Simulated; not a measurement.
# Pb2Ga4O8, LDA: a self-consistent calculation at fixed positions

Program: an electronic-structure code (development build), plane waves with its own PAW datasets. The cell is disordered. It was generated, and needn't be a real material.

## Input

Lengths are in Å, energies in eV and positions fractional. Keys for the starting density, mixing and convergence are left out.

```yaml
crystal:
  lattice:
    - [6.734648, 0.179831, 1.464215]
    - [-0.494713, 6.197231, -0.139413]
    - [0.242351, -0.229534, 5.795911]
  atoms:
    - { symbol: Pb, position: [0.66406, 0.782297, 0.307076] }
    - { symbol: Pb, position: [0.942494, 0.20881, 0.43504] }
    - { symbol: Ga, position: [0.536573, 0.254408, 0.296508] }
    - { symbol: Ga, position: [0.282087, 0.607548, 0.671096] }
    - { symbol: Ga, position: [0.878587, 0.430588, 0.9401] }
    - { symbol: Ga, position: [0.045368, 0.954518, 0.9457] }
    - { symbol: O, position: [0.450588, 0.973889, 0.715877] }
    - { symbol: O, position: [0.223683, 0.928665, 0.457764] }
    - { symbol: O, position: [0.348398, 0.869892, 0.091222] }
    - { symbol: O, position: [0.259746, 0.208039, 0.664298] }
    - { symbol: O, position: [0.917755, 0.655303, 0.554793] }
    - { symbol: O, position: [0.209713, 0.344694, 0.012102] }
    - { symbol: O, position: [0.737958, 0.894447, 0.784016] }
    - { symbol: O, position: [0.338577, 0.561571, 0.22433] }
kpoints:
  mp_grid: { grid: [3, 3, 3], shift: [0.5, 0.0, 0.5] }
magnetization:
  spin_polarized: false
scf:
  occupations: { method: fermi_dirac }
  lower_state_search: "off"
hamiltonian:
  pseudopotentials: { kind: paw }
  xc: lda
basis:
  ecutwfc: 420
```

## Result

- Free energy: -42446.4126 eV per cell, -3031.8866 eV per atom (its zero depends on the PAW datasets)
- Energy extrapolated to zero smearing: -42446.2627 eV per cell
- Valence electrons: 128
- k-points at the start of the run: 14
- Spin: not polarised

Electrons near each atom are the smooth valence density's integral over a sphere (radii in Å: Pb 1.40, Ga 1.40, O 0.95). The spheres may overlap, only waves up to 11 Å⁻¹ are summed, and the values aren't ionic charges.

| Atom | Electrons |
|---|---|
| Pb 1 | 11.83 |
| Pb 2 | 11.80 |
| Ga 3 | 11.56 |
| Ga 4 | 11.54 |
| Ga 5 | 11.62 |
| Ga 6 | 11.55 |
| O 7 | 5.21 |
| O 8 | 5.24 |
| O 9 | 5.18 |
| O 10 | 5.27 |
| O 11 | 5.26 |
| O 12 | 5.26 |
| O 13 | 5.22 |
| O 14 | 5.24 |

Long-wave Fourier components of the smooth valence density, as the integral over the cell of the density times exp(-iG·r), in electrons:

| h k l | d, Å | Re | Im |
|---|---|---|---|
| 1 0 0 | 6.667 | 5.86 | -8.98 |
| 0 1 0 | 6.200 | 5.38 | 1.88 |
| 0 0 1 | 5.611 | -3.96 | -0.83 |
| 1 0 1 | 4.941 | 19.8 | 15.0 |
| 1 -1 0 | 4.637 | -1.74 | 7.01 |
| 1 1 0 | 4.449 | -0.65 | -5.99 |
| 0 1 -1 | 4.274 | 5.11 | -1.14 |
| 0 1 1 | 4.055 | -8.43 | 0.84 |
| 1 -1 1 | 4.018 | -0.97 | -10.4 |
| 1 0 -1 | 3.847 | -1.98 | -15.0 |
| 1 1 1 | 3.727 | 0.20 | -10.9 |
| 2 0 0 | 3.333 | -4.54 | 13.3 |
| 1 1 -1 | 3.287 | 1.12 | 0.47 |
| 1 -1 -1 | 3.251 | 2.91 | 0.14 |

This state isn't known to be the ground state.
